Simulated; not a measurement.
# Hf2Co4Sn2, r2SCAN: a self-consistent calculation at fixed positions

Program: an electronic-structure code (development build), plane waves with its own PAW datasets. The cell is strained, with displaced atoms. It was generated, and needn't be a real material.

## Input

Lengths are in Å, energies in eV and positions fractional. Keys for the starting density, mixing and convergence are left out.

```yaml
crystal:
  lattice:
    - [-3.224991, 0.065518, 3.141667]
    - [3.212865, -0.02068, 3.129541]
    - [-0.086198, 6.344558, 0.044838]
  atoms:
    - { symbol: Hf, position: [0.971225, 0.94986, 0.022303] }
    - { symbol: Hf, position: [0.543085, 0.538508, 0.525433] }
    - { symbol: Co, position: [0.000973, 0.501251, 0.240523] }
    - { symbol: Co, position: [0.480402, 0.999235, 0.712407] }
    - { symbol: Co, position: [0.005387, 0.451743, 0.72381] }
    - { symbol: Co, position: [0.479345, 0.030177, 0.262797] }
    - { symbol: Sn, position: [0.013946, 0.992028, 0.50901] }
    - { symbol: Sn, position: [0.492899, 0.437391, 0.99367] }
kpoints:
  mp_grid: { grid: [4, 4, 3], shift: [0.0, 0.5, 0.0] }
magnetization:
  spin_polarized: false
scf:
  occupations: { method: gaussian, width: 0.0974 }
  lower_state_search: "off"
hamiltonian:
  pseudopotentials: { kind: paw }
  xc: r2scan
basis:
  ecutwfc: 500
```

## Result

- Free energy: -64069.4759 eV per cell, -8008.6845 eV per atom (its zero depends on the PAW datasets)
- Energy extrapolated to zero smearing: -64069.4517 eV per cell
- Valence electrons: 148
- k-points at the start of the run: 24
- Spin: not polarised

Electrons near each atom are the smooth valence density's integral over a sphere (radii in Å: Hf 1.40, Co 1.39, Sn 1.40). The spheres may overlap, only waves up to 11 Å⁻¹ are summed, and the values aren't ionic charges.

| Atom | Electrons |
|---|---|
| Hf 1 | 23.95 |
| Hf 2 | 24.17 |
| Co 3 | 16.76 |
| Co 4 | 16.91 |
| Co 5 | 16.82 |
| Co 6 | 16.75 |
| Sn 7 | 12.54 |
| Sn 8 | 12.42 |

Long-wave Fourier components of the smooth valence density, as the integral over the cell of the density times exp(-iG·r), in electrons:

| h k l | d, Å | Re | Im |
|---|---|---|---|
| 0 0 1 | 6.342 | -6.59 | 1.05 |
| 1 0 0 | 4.499 | 0.58 | 3.80 |
| 0 1 0 | 4.484 | 0.76 | 1.11 |
| 1 0 1 | 3.721 | 21.6 | -6.11 |
| 0 1 -1 | 3.676 | 14.0 | 2.87 |
| 0 1 1 | 3.646 | 17.5 | -6.61 |
| 1 0 -1 | 3.620 | 21.4 | 4.67 |
| 1 -1 0 | 3.218 | 1.90 | -8.50 |
| 0 0 2 | 3.171 | 1.71 | -20.7 |
| 1 1 0 | 3.135 | -3.84 | -1.19 |
| 1 -1 1 | 2.901 | -2.17 | -1.72 |
| 1 -1 -1 | 2.839 | 11.1 | -4.99 |
| 1 1 1 | 2.827 | 12.5 | 22.3 |
| 1 1 -1 | 2.795 | -3.51 | 18.3 |

This state isn't known to be the ground state. Spin polarisation was switched off, and a magnetic state may lie much lower.
